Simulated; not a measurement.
# F6ZrVCl, PBEsol: a self-consistent calculation at fixed positions

Program: an electronic-structure code (development build), plane waves with its own PAW datasets. The cell is a crystal's, with a point defect. It was generated, and needn't be a real material.

## Input

Lengths are in Å, energies in eV and positions fractional. Keys for the starting density, mixing and convergence are left out.

```yaml
crystal:
  lattice:
    - [-0.116252, 4.767779, 4.647929]
    - [4.065258, 0.064321, 4.467355]
    - [4.064414, 4.586362, 0.065165]
  atoms:
    - { symbol: F, position: [0.244782, 0.748456, 0.249146] }
    - { symbol: F, position: [0.240937, 0.757545, 0.757564] }
    - { symbol: F, position: [0.747374, 0.251198, 0.749628] }
    - { symbol: F, position: [0.747712, 0.241596, 0.254512] }
    - { symbol: F, position: [0.250409, 0.244564, 0.746283] }
    - { symbol: F, position: [0.750977, 0.75873, 0.240538] }
    - { symbol: Zr, position: [0.993486, 0.001899, 0.999264] }
    - { symbol: V, position: [0.491602, 0.501677, 0.498745] }
    - { symbol: Cl, position: [0.219544, 0.287315, 0.227991] }
kpoints:
  mp_grid: { grid: [4, 4, 4], shift: [0.5, 0.5, 0.5] }
magnetization:
  spin_polarized: false
scf:
  occupations: { method: fermi_dirac }
  lower_state_search: "off"
hamiltonian:
  pseudopotentials: { kind: paw }
  xc: pbesol
total_charge: 2
basis:
  ecutwfc: 420
```

## Result

- Free energy: -12884.8421 eV per cell, -1431.6491 eV per atom (its zero depends on the PAW datasets)
- Energy extrapolated to zero smearing: -12884.5756 eV per cell
- Valence electrons: 72
- k-points at the start of the run: 32
- Spin: not polarised

Electrons near each atom are the smooth valence density's integral over a sphere (radii in Å: F 0.96, Zr 1.40, V 1.40, Cl 1.28). The spheres may overlap, only waves up to 11 Å⁻¹ are summed, and the values aren't ionic charges.

| Atom | Electrons |
|---|---|
| F 1 | 6.52 |
| F 2 | 6.65 |
| F 3 | 6.53 |
| F 4 | 6.64 |
| F 5 | 6.55 |
| F 6 | 6.56 |
| Zr 7 | 9.57 |
| V 8 | 11.14 |
| Cl 9 | 5.66 |

Long-wave Fourier components of the smooth valence density, as its integral over the cell times exp(-iG·r), in electrons:

| h k l | d, Å | Re | Im |
|---|---|---|---|
| 1 0 0 | 5.274 | -0.35 | -5.42 |
| 1 1 1 | 5.085 | -1.21 | 5.04 |
| 0 0 1 | 5.011 | -0.72 | -5.19 |
| 0 1 0 | 5.009 | -1.94 | -5.06 |
| 1 0 1 | 4.639 | 25.6 | -0.60 |
| 1 1 0 | 4.519 | 25.1 | 1.88 |
| 0 1 1 | 4.121 | 24.4 | 1.27 |
| 2 1 1 | 3.326 | 6.88 | 1.98 |
| 0 1 -1 | 3.154 | 6.41 | -0.47 |
| 1 -1 0 | 3.121 | 6.17 | 1.72 |
| 1 0 -1 | 3.085 | 6.37 | 0.69 |
| 1 1 2 | 3.042 | 6.16 | 2.28 |
| 1 2 1 | 3.007 | 6.15 | 0.13 |
| 2 0 1 | 2.828 | -3.77 | 2.17 |

This state isn't known to be the ground state.
